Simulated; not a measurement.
# Zr4O12Ba4, PBE +U: a self-consistent calculation at fixed positions

Program: an electronic-structure code (development build), plane waves with its own PAW datasets. The cell is a crystal's, with a point defect. It was generated, and needn't be a real material.

## Input

Lengths are in Å, energies in eV and positions fractional. Keys for the starting density, mixing and convergence are left out.

```yaml
crystal:
  lattice:
    - [4.22960439, 4.22960439, 0.0]
    - [-4.22960439, 4.22960439, 0.0]
    - [0.0, 0.0, 8.45920878]
  atoms:
    - { symbol: Zr, position: [0.0, 0.0, 0.0] }
    - { symbol: Zr, position: [0.0, 0.0, 0.5] }
    - { symbol: Zr, position: [0.5, 0.5, 0.00786875] }
    - { symbol: Zr, position: [0.5, 0.5, 0.49213125] }
    - { symbol: O, position: [0.25, 0.75, 0.0] }
    - { symbol: O, position: [0.25, 0.75, 0.5] }
    - { symbol: O, position: [0.75, 0.25, 0.0] }
    - { symbol: O, position: [0.75, 0.25, 0.5] }
    - { symbol: O, position: [0.25, 0.25, 0.0] }
    - { symbol: O, position: [0.25, 0.25, 0.5] }
    - { symbol: O, position: [0.75, 0.75, 0.0] }
    - { symbol: O, position: [0.75, 0.75, 0.5] }
    - { symbol: O, position: [0.0, 0.0, 0.25] }
    - { symbol: O, position: [0.0, 0.0, 0.75] }
    - { symbol: O, position: [0.5, 0.5, 0.25] }
    - { symbol: O, position: [0.5, 0.5, 0.75], spin: 1.0 }
    - { symbol: Ba, position: [0.5, 0.0, 0.25] }
    - { symbol: Ba, position: [0.5, 0.0, 0.75] }
    - { symbol: Ba, position: [0.0, 0.5, 0.25] }
    - { symbol: Ba, position: [0.0, 0.5, 0.75] }
kpoints:
  mp_grid: { grid: [3, 3, 2], shift: [0.5, 0.5, 0.5] }
magnetization:
  spin_polarized: true
scf:
  occupations: { method: gaussian, width: 0.0173 }
hamiltonian:
  pseudopotentials: { kind: paw }
  xc: pbe
  hubbard:
    projectors: all-electron-ortho-atomic
    sites: [{ species: O, l: p, u_eff: 8.03 }]
basis:
  ecutwfc: 420
total_charge: 1
```

## Result

- Free energy: -47354.3275 eV per cell, -2367.7164 eV per atom (its zero depends on the PAW datasets)
- Energy extrapolated to zero smearing: -47354.3275 eV per cell
- Valence electrons: 159
- k-points at the start of the run: 9 (the crystal's symmetry wasn't imposed)
- Spin: collinear
- Total spin moment of the cell: about 1.0 μB

Electrons near each atom are the smooth valence density's integral over a sphere (radii in Å: Zr 1.40, O 0.95, Ba 1.40). The spheres may overlap, only waves up to 11 Å⁻¹ are summed, and the values aren't ionic charges. The spin moments are the program's own, from other spheres that don't overlap.

| Atom | Electrons | Spin moment, μB |
|---|---|---|
| Zr 1 | 10.11 | 0.00 |
| Zr 2 | 10.11 | 0.00 |
| Zr 3 | 10.15 | -0.01 |
| Zr 4 | 10.15 | -0.01 |
| O 5 | 5.81 | 0.00 |
| O 6 | 5.81 | 0.00 |
| O 7 | 5.81 | 0.00 |
| O 8 | 5.81 | 0.00 |
| O 9 | 5.81 | 0.02 |
| O 10 | 5.81 | 0.02 |
| O 11 | 5.81 | 0.02 |
| O 12 | 5.81 | 0.02 |
| O 13 | 5.81 | 0.00 |
| O 14 | 5.81 | 0.00 |
| O 15 | 5.85 | 0.00 |
| O 16 | 5.55 | 0.82 |
| Ba 17 | 7.32 | 0.00 |
| Ba 18 | 7.32 | 0.00 |
| Ba 19 | 7.32 | 0.00 |
| Ba 20 | 7.32 | 0.00 |

Long-wave Fourier components of the smooth valence density, as its integral over the cell times exp(-iG·r), in electrons:

| h k l | d, Å | Re | Im |
|---|---|---|---|
| 0 0 1 | 8.459 | 0.00 | -1.26 |
| 0 1 0 | 5.982 | 0.33 | 0.00 |
| 1 0 0 | 5.982 | 0.33 | 0.00 |
| 0 1 1 | 4.884 | 0.00 | 1.14 |
| 0 1 -1 | 4.884 | 0.00 | -1.14 |
| 1 0 1 | 4.884 | 0.00 | 1.14 |
| 1 0 -1 | 4.884 | 0.00 | -1.14 |
| 0 0 2 | 4.230 | 31.1 | 0.00 |
| 1 1 0 | 4.230 | 30.5 | 0.00 |
| 1 -1 0 | 4.230 | 30.3 | 0.00 |
| 1 1 1 | 3.783 | 0.00 | -0.89 |
| 1 1 -1 | 3.783 | 0.00 | 0.89 |
| 1 -1 1 | 3.783 | 0.00 | -1.02 |
| 1 -1 -1 | 3.783 | 0.00 | 1.02 |

This state isn't known to be the ground state.
